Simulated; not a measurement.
# Sc2Au2Si2NiLi2O2, a composed functional: a self-consistent calculation at fixed positions

Program: an electronic-structure code (development build), plane waves with its own PAW datasets. The cell is a stack of two films. It was generated, and needn't be a real material.

## Input

Lengths are in Å, energies in eV and positions fractional. Keys for the starting density, mixing and convergence are left out.

```yaml
crystal:
  lattice:
    - [3.588012, 0.001244, 0.006286]
    - [1.079553, -3.812459, -0.00092]
    - [0.021968, 0.009301, 12.599771]
  atoms:
    - { symbol: Sc, position: [0.078141, 0.838047, 0.603538] }
    - { symbol: Au, position: [0.807613, 0.461892, 0.399758] }
    - { symbol: Au, position: [0.813316, 0.463667, 0.119098] }
    - { symbol: Sc, position: [0.107805, 0.798946, 0.265096] }
    - { symbol: Si, position: [0.428493, 0.118624, 0.455357] }
    - { symbol: Si, position: [0.440457, 0.125276, 0.053251] }
    - { symbol: Ni, position: [0.61263, 0.488278, 0.917825] }
    - { symbol: Li, position: [0.603429, 0.508383, 0.746344] }
    - { symbol: Li, position: [0.132788, 0.016646, 0.799345] }
    - { symbol: O, position: [0.615879, 0.016918, 0.718925] }
    - { symbol: O, position: [0.12214, 0.498131, 0.835042] }
kpoints:
  mp_grid: { grid: [5, 5, 2], shift: [0.0, 0.0, 0.5] }
magnetization:
  spin_polarized: false
scf:
  occupations: { method: gaussian, width: 0.0236 }
  lower_state_search: "off"
hamiltonian:
  pseudopotentials: { kind: paw }
  xc: { exchange: r2scan, correlation: pbe }
total_charge: 1
basis:
  ecutwfc: 500
```

## Result

- Free energy: -39286.7341 eV per cell, -3571.5213 eV per atom (its zero depends on the PAW datasets)
- Energy extrapolated to zero smearing: -39286.7326 eV per cell
- Valence electrons: 103
- k-points at the start of the run: 25
- Spin: not polarised

Electrons near each atom are the smooth valence density's integral over a sphere (radii in Å: Sc 1.40, Au 1.40, Si 1.40, Ni 1.38, Li 1.40, O 0.95). The spheres may overlap, only waves up to 11 Å⁻¹ are summed, and the values aren't ionic charges.

| Atom | Electrons |
|---|---|
| Sc 1 | 9.32 |
| Au 2 | 18.15 |
| Au 3 | 18.08 |
| Sc 4 | 9.38 |
| Si 5 | 3.62 |
| Si 6 | 3.32 |
| Ni 7 | 17.42 |
| Li 8 | 3.52 |
| Li 9 | 3.43 |
| O 10 | 5.63 |
| O 11 | 5.61 |

Long-wave Fourier components of the smooth valence density, as its integral over the cell times exp(-iG·r), in electrons:

| h k l | d, Å | Re | Im |
|---|---|---|---|
| 0 0 1 | 12.600 | 7.24 | -4.50 |
| 0 0 2 | 6.300 | 0.51 | 10.5 |
| 0 0 3 | 4.200 | -3.50 | -6.22 |
| 0 1 0 | 3.813 | -33.2 | 2.58 |
| 0 1 -1 | 3.651 | -17.8 | -15.7 |
| 0 1 1 | 3.648 | -18.4 | 3.52 |
| 1 0 0 | 3.453 | 7.12 | 24.5 |
| 1 0 1 | 3.333 | -3.95 | -5.92 |
| 1 0 -1 | 3.327 | -19.4 | 20.4 |
| 0 1 -2 | 3.264 | -18.0 | 12.1 |
| 0 1 2 | 3.260 | -8.03 | -26.6 |
| 0 0 4 | 3.150 | -23.7 | 9.32 |
| 1 0 2 | 3.033 | -11.2 | 0.99 |
| 1 0 -2 | 3.023 | -2.14 | 18.4 |

This state isn't known to be the ground state.
